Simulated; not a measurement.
# Rh2Sn4Li8P2, a composed functional: a self-consistent calculation at fixed positions

Program: an electronic-structure code (development build), plane waves with its own PAW datasets. The cell is a stack of two films. It was generated, and needn't be a real material.

## Input

Lengths are in Å, energies in eV and positions fractional. Keys for the starting density, mixing and convergence are left out.

```yaml
crystal:
  lattice:
    - [4.446176, -0.042682, 0.031994]
    - [2.260051, -3.910899, 0.004628]
    - [0.116942, 0.047984, 16.414647]
  atoms:
    - { symbol: Rh, position: [0.919882, 0.174273, 0.095663] }
    - { symbol: Rh, position: [0.239164, 0.51292, 0.358222] }
    - { symbol: Sn, position: [0.594606, 0.83417, 0.038908] }
    - { symbol: Sn, position: [0.915167, 0.184233, 0.298148] }
    - { symbol: Sn, position: [0.229863, 0.52611, 0.164271] }
    - { symbol: Sn, position: [0.598725, 0.839054, 0.428029] }
    - { symbol: Li, position: [0.57269, 0.827645, 0.226309] }
    - { symbol: Li, position: [0.905103, 0.169892, 0.493395] }
    - { symbol: P, position: [0.410047, 0.055003, 0.590698] }
    - { symbol: P, position: [0.771737, 0.359028, 0.795209] }
    - { symbol: Li, position: [0.07986, 0.698049, 0.589927] }
    - { symbol: Li, position: [0.07969, 0.718386, 0.7967] }
    - { symbol: Li, position: [0.389071, 0.056091, 0.727951] }
    - { symbol: Li, position: [0.752717, 0.363721, 0.935181] }
    - { symbol: Li, position: [0.417133, 0.040756, 0.865047] }
    - { symbol: Li, position: [0.726445, 0.398215, 0.660636] }
kpoints:
  mp_grid: { grid: [5, 5, 2], shift: [0.0, 0.0, 0.5] }
magnetization:
  spin_polarized: false
scf:
  occupations: { method: fermi_dirac }
  lower_state_search: "off"
hamiltonian:
  pseudopotentials: { kind: paw }
  xc: { exchange: rpw86, correlation: pbe }
basis:
  ecutwfc: 420
```

## Result

- Free energy: -40380.4007 eV per cell, -2523.7750 eV per atom (its zero depends on the PAW datasets)
- Energy extrapolated to zero smearing: -40380.3206 eV per cell
- Valence electrons: 124
- k-points at the start of the run: 25
- Spin: not polarised

Electrons near each atom are the smooth valence density's integral over a sphere (radii in Å: Rh 1.40, Sn 1.40, Li 1.40, P 1.39). The spheres may overlap, only waves up to 11 Å⁻¹ are summed, and the values aren't ionic charges.

| Atom | Electrons |
|---|---|
| Rh 1 | 16.25 |
| Rh 2 | 16.22 |
| Sn 3 | 12.32 |
| Sn 4 | 12.30 |
| Sn 5 | 12.28 |
| Sn 6 | 12.29 |
| Li 7 | 2.81 |
| Li 8 | 2.72 |
| P 9 | 4.50 |
| P 10 | 4.56 |
| Li 11 | 2.74 |
| Li 12 | 2.73 |
| Li 13 | 2.93 |
| Li 14 | 2.92 |
| Li 15 | 2.63 |
| Li 16 | 2.90 |

Long-wave Fourier components of the smooth valence density, as its integral over the cell times exp(-iG·r), in electrons:

| h k l | d, Å | Re | Im |
|---|---|---|---|
| 0 0 1 | 16.413 | 3.02 | -39.2 |
| 0 0 2 | 8.207 | -0.06 | -0.96 |
| 0 0 3 | 5.471 | 8.38 | -27.7 |
| 0 0 4 | 4.103 | -19.5 | -16.5 |
| 1 1 0 | 3.892 | 0.60 | -3.40 |
| 0 1 0 | 3.889 | 0.23 | -4.25 |
| 1 0 0 | 3.828 | 3.45 | 3.11 |
| 1 1 1 | 3.795 | 13.4 | -15.9 |
| 0 1 -1 | 3.789 | 7.30 | -12.6 |
| 0 1 1 | 3.779 | 1.48 | 1.52 |
| 1 1 -1 | 3.779 | -0.97 | -2.47 |
| 1 0 1 | 3.741 | -1.75 | -1.38 |
| 1 0 -1 | 3.715 | 10.3 | 18.7 |
| 1 1 2 | 3.529 | -17.5 | -15.2 |

This state isn't known to be the ground state.
